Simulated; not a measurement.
# TiTe2, r2SCAN: a self-consistent calculation at fixed positions

Program: an electronic-structure code (development build), plane waves with its own PAW datasets. The cell is strained, with displaced atoms. It was generated, and needn't be a real material.

## Input

Lengths are in Å, energies in eV and positions fractional. Keys for the starting density, mixing and convergence are left out.

```yaml
crystal:
  lattice:
    - [3.770151, 0.020465, -0.00787]
    - [-1.867352, 3.273531, -0.005036]
    - [-0.013641, -0.017954, 6.581531]
  atoms:
    - { symbol: Ti, position: [0.939841, 0.943044, 0.975103] }
    - { symbol: Te, position: [0.371341, 0.702865, 0.218729] }
    - { symbol: Te, position: [0.68671, 0.362034, 0.767098] }
kpoints:
  mp_grid: { grid: [6, 6, 3], shift: [0.5, 0.5, 0.0] }
magnetization:
  spin_polarized: false
scf:
  occupations: { method: methfessel_paxton, width: 0.0786 }
  lower_state_search: "off"
hamiltonian:
  pseudopotentials: { kind: paw }
  xc: r2scan
basis:
  ecutwfc: 500
```

## Result

- Free energy: -16495.4013 eV per cell, -5498.4671 eV per atom (its zero depends on the PAW datasets)
- Energy extrapolated to zero smearing: -16495.4011 eV per cell
- Valence electrons: 44
- k-points at the start of the run: 54
- Spin: not polarised

Electrons near each atom are the smooth valence density's integral over a sphere (radii in Å: Ti 1.40, Te 1.40). The spheres may overlap, only waves up to 11 Å⁻¹ are summed, and the values aren't ionic charges.

| Atom | Electrons |
|---|---|
| Ti 1 | 11.26 |
| Te 2 | 14.26 |
| Te 3 | 14.40 |

Long-wave Fourier components of the smooth valence density, as its integral over the cell times exp(-iG·r), in electrons:

| h k l | d, Å | Re | Im |
|---|---|---|---|
| 0 0 1 | 6.581 | 14.7 | 1.81 |
| 0 0 2 | 3.291 | -11.8 | 0.68 |
| 1 0 0 | 3.285 | -3.70 | 4.95 |
| 0 1 0 | 3.284 | -2.24 | 4.75 |
| 1 -1 0 | 3.254 | -1.76 | -0.05 |
| 1 0 -1 | 2.947 | 20.4 | -1.47 |
| 0 1 -1 | 2.945 | -9.89 | 5.78 |
| 0 1 1 | 2.932 | 20.6 | 1.20 |
| 1 0 1 | 2.932 | -10.5 | 6.02 |
| 1 -1 -1 | 2.918 | -10.3 | -0.57 |
| 1 -1 1 | 2.916 | 21.7 | 2.20 |
| 1 0 -2 | 2.332 | 16.6 | -2.73 |
| 0 1 -2 | 2.331 | 8.40 | -0.44 |
| 0 1 2 | 2.318 | 14.8 | 2.29 |

This state isn't known to be the ground state.
